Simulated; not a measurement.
# Si2Hf, LDA: a self-consistent calculation at fixed positions

Program: an electronic-structure code (development build), plane waves with its own PAW datasets. The cell is a known structure type with other elements put in, at an estimated volume. It was generated, and needn't be a real material.

## Input

Lengths are in Å, energies in eV and positions fractional. Keys for the starting density, mixing and convergence are left out.

```yaml
crystal:
  lattice:
    - [-2.011028, 2.011028, 2.521591]
    - [2.011028, -2.011028, 2.521591]
    - [2.011028, 2.011028, -2.521591]
  atoms:
    - { symbol: Si, position: [0.75, 0.25, 0.5] }
    - { symbol: Si, position: [0.25, 0.75, 0.5] }
    - { symbol: Hf, position: [0.0, 0.0, 0.0] }
kpoints:
  mp_grid: { grid: [6, 6, 6], shift: [0.0, 0.0, 0.0] }
magnetization:
  spin_polarized: false
scf:
  occupations: { method: fermi_dirac }
  lower_state_search: "off"
hamiltonian:
  pseudopotentials: { kind: paw }
  xc: lda
basis:
  ecutwfc: 420
```

## Result

- Free energy: -16691.3380 eV per cell, -5563.7793 eV per atom (its zero depends on the PAW datasets)
- Energy extrapolated to zero smearing: -16691.3061 eV per cell
- Valence electrons: 34
- k-points at the start of the run: 30
- Spin: not polarised

Electrons near each atom are the smooth valence density's integral over a sphere (radii in Å: Si 1.40, Hf 1.40). The spheres may overlap, only waves up to 11 Å⁻¹ are summed, and the values aren't ionic charges.

| Atom | Electrons |
|---|---|
| Si 1 | 4.27 |
| Si 2 | 4.27 |
| Hf 3 | 25.36 |

Long-wave Fourier components of the smooth valence density, as its integral over the cell times exp(-iG·r), in electrons:

| h k l | d, Å | Re | Im |
|---|---|---|---|
| 0 1 0 | 3.144 | 18.1 | 0.00 |
| 0 1 -1 | 3.144 | 18.1 | 0.00 |
| 1 0 0 | 3.144 | 18.1 | 0.00 |
| 1 0 -1 | 3.144 | 18.1 | 0.00 |
| 0 0 1 | 2.844 | 15.0 | 0.00 |
| 1 -1 0 | 2.844 | 15.0 | 0.00 |
| 1 1 -1 | 2.522 | 14.2 | 0.00 |
| 1 -1 1 | 2.011 | 12.3 | 0.00 |
| 1 -1 -1 | 2.011 | 12.3 | 0.00 |
| 0 2 -1 | 1.887 | 11.2 | 0.00 |
| 1 1 0 | 1.887 | 11.2 | 0.00 |
| 1 1 -2 | 1.887 | 11.2 | 0.00 |
| 2 0 -1 | 1.887 | 11.2 | 0.00 |
| 0 1 1 | 1.694 | 9.57 | 0.00 |

This state isn't known to be the ground state.
